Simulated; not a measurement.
# RbCo2Nb3O10, PBE: a self-consistent calculation at fixed positions

Program: an electronic-structure code (development build), plane waves with its own PAW datasets. The cell is disordered. It was generated, and needn't be a real material.

## Input

Lengths are in Å, energies in eV and positions fractional. Keys for the starting density, mixing and convergence are left out.

```yaml
crystal:
  lattice:
    - [6.459619, -0.221374, 0.092735]
    - [-0.492557, 6.312704, -0.353067]
    - [0.767352, 0.050052, 5.227134]
  atoms:
    - { symbol: Rb, position: [0.99759, 0.301403, 0.49108] }
    - { symbol: Co, position: [0.445927, 0.985979, 0.112614] }
    - { symbol: Co, position: [0.614401, 0.348873, 0.221921] }
    - { symbol: Nb, position: [0.159678, 0.643906, 0.01364] }
    - { symbol: Nb, position: [0.529443, 0.445551, 0.737559] }
    - { symbol: Nb, position: [0.334551, 0.979638, 0.634417] }
    - { symbol: O, position: [0.002383, 0.819034, 0.393007] }
    - { symbol: O, position: [0.129798, 0.216515, 0.93362] }
    - { symbol: O, position: [0.775655, 0.639342, 0.431581] }
    - { symbol: O, position: [0.319252, 0.325909, 0.108651] }
    - { symbol: O, position: [0.757447, 0.873978, 0.007205] }
    - { symbol: O, position: [0.81134, 0.161321, 0.962259] }
    - { symbol: O, position: [0.295747, 0.645812, 0.407291] }
    - { symbol: O, position: [0.792765, 0.609702, 0.037006] }
    - { symbol: O, position: [0.667303, 0.848352, 0.619226] }
    - { symbol: O, position: [0.531119, 0.659239, 0.125049] }
kpoints:
  mp_grid: { grid: [3, 3, 4], shift: [0.0, 0.0, 0.0] }
magnetization:
  spin_polarized: false
scf:
  occupations: { method: fermi_dirac }
  lower_state_search: "off"
hamiltonian:
  pseudopotentials: { kind: paw }
  xc: pbe
basis:
  ecutwfc: 420
```

## Result

- Free energy: -32819.3507 eV per cell, -2051.2094 eV per atom (its zero depends on the PAW datasets)
- Energy extrapolated to zero smearing: -32819.1186 eV per cell
- Valence electrons: 142
- k-points at the start of the run: 19
- Spin: not polarised

Electrons near each atom are the smooth valence density's integral over a sphere (radii in Å: Rb 1.40, Co 1.39, Nb 1.40, O 0.95). The spheres may overlap, only waves up to 11 Å⁻¹ are summed, and the values aren't ionic charges.

| Atom | Electrons |
|---|---|
| Rb 1 | 7.56 |
| Co 2 | 16.36 |
| Co 3 | 16.61 |
| Nb 4 | 10.95 |
| Nb 5 | 10.99 |
| Nb 6 | 10.95 |
| O 7 | 5.37 |
| O 8 | 5.41 |
| O 9 | 5.40 |
| O 10 | 5.52 |
| O 11 | 5.33 |
| O 12 | 5.36 |
| O 13 | 5.42 |
| O 14 | 5.51 |
| O 15 | 5.34 |
| O 16 | 5.45 |

Long-wave Fourier components of the smooth valence density, as its integral over the cell times exp(-iG·r), in electrons:

| h k l | d, Å | Re | Im |
|---|---|---|---|
| 1 0 0 | 6.347 | -27.7 | 1.67 |
| 0 1 0 | 6.296 | -5.03 | 3.40 |
| 0 0 1 | 5.212 | 21.1 | -18.6 |
| 1 -1 0 | 4.725 | -3.99 | -13.7 |
| 1 0 1 | 4.371 | -4.26 | 8.18 |
| 1 1 0 | 4.252 | -1.49 | -5.37 |
| 0 1 -1 | 4.096 | 2.25 | -11.9 |
| 0 1 1 | 3.939 | 1.73 | 1.14 |
| 1 -1 1 | 3.783 | -16.7 | 12.9 |
| 1 0 -1 | 3.755 | -14.5 | -8.67 |
| 1 1 1 | 3.425 | 0.86 | 4.03 |
| 1 -1 -1 | 3.273 | 7.34 | -5.47 |
| 1 1 -1 | 3.178 | -11.5 | 9.80 |
| 2 0 0 | 3.173 | -0.06 | -4.00 |

This state isn't known to be the ground state.
